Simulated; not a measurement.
# Cd2Er2Cs2Se6, PBE: a self-consistent calculation at fixed positions

Program: an electronic-structure code (development build), plane waves with its own PAW datasets. The cell is a known structure type with other elements put in, then strained and with its atoms displaced. It was generated, and needn't be a real material.

## Input

Lengths are in Å, energies in eV and positions fractional. Keys for the starting density, mixing and convergence are left out.

```yaml
crystal:
  lattice:
    - [4.278115, -0.01671, 0.011704]
    - [2.169569, -7.841248, 0.0727]
    - [-0.030338, 0.094893, -11.277885]
  atoms:
    - { symbol: Cd, position: [0.478552, 0.090728, 0.741914] }
    - { symbol: Cd, position: [0.545996, 0.924225, 0.246467] }
    - { symbol: Er, position: [0.969829, 0.012979, 0.99459] }
    - { symbol: Er, position: [0.09262, 0.981634, 0.507476] }
    - { symbol: Cs, position: [0.711535, 0.545209, 0.747757] }
    - { symbol: Cs, position: [0.25458, 0.508758, 0.238117] }
    - { symbol: Se, position: [0.381157, 0.23408, 0.95425] }
    - { symbol: Se, position: [0.602037, 0.761413, 0.454868] }
    - { symbol: Se, position: [0.615067, 0.749401, 0.060269] }
    - { symbol: Se, position: [0.332139, 0.261698, 0.535241] }
    - { symbol: Se, position: [0.090897, 0.857687, 0.762205] }
    - { symbol: Se, position: [0.918343, 0.123423, 0.260349] }
kpoints:
  mp_grid: { grid: [5, 3, 2], shift: [0.5, 0.0, 0.5] }
magnetization:
  spin_polarized: false
scf:
  occupations: { method: methfessel_paxton, width: 0.2978 }
  lower_state_search: "off"
hamiltonian:
  pseudopotentials: { kind: paw }
  xc: pbe
basis:
  ecutwfc: 420
```

## Result

- Free energy: -84850.2468 eV per cell, -7070.8539 eV per atom (its zero depends on the PAW datasets)
- Energy extrapolated to zero smearing: -84850.1183 eV per cell
- Valence electrons: 198
- k-points at the start of the run: 15
- Spin: not polarised

Electrons near each atom are the smooth valence density's integral over a sphere (radii in Å: Cd 1.40, Er 1.40, Cs 1.40, Se 1.40). The spheres may overlap, only waves up to 11 Å⁻¹ are summed, and the values aren't ionic charges.

| Atom | Electrons |
|---|---|
| Cd 1 | 18.71 |
| Cd 2 | 18.87 |
| Er 3 | 19.92 |
| Er 4 | 20.02 |
| Cs 5 | 6.70 |
| Cs 6 | 6.70 |
| Se 7 | 15.07 |
| Se 8 | 15.12 |
| Se 9 | 15.04 |
| Se 10 | 14.92 |
| Se 11 | 15.06 |
| Se 12 | 15.05 |

Long-wave Fourier components of the smooth valence density, as its integral over the cell times exp(-iG·r), in electrons:

| h k l | d, Å | Re | Im |
|---|---|---|---|
| 0 0 1 | 11.277 | -0.61 | -0.59 |
| 0 1 0 | 7.832 | 79.7 | 2.95 |
| 0 1 -1 | 6.484 | -11.0 | -1.31 |
| 0 1 1 | 6.382 | 12.3 | -2.18 |
| 0 0 2 | 5.638 | 9.47 | -0.65 |
| 0 1 -2 | 4.613 | -2.49 | -5.90 |
| 0 1 2 | 4.540 | 3.41 | -0.49 |
| 1 1 0 | 4.135 | -10.2 | -5.20 |
| 1 0 0 | 4.119 | -15.0 | -8.31 |
| 0 2 0 | 3.916 | 4.10 | -2.52 |
| 1 1 -1 | 3.894 | 21.0 | 9.40 |
| 1 1 1 | 3.870 | -13.9 | 13.4 |
| 1 0 -1 | 3.870 | -19.8 | 12.4 |
| 1 0 1 | 3.868 | 22.0 | 15.9 |

This state isn't known to be the ground state.
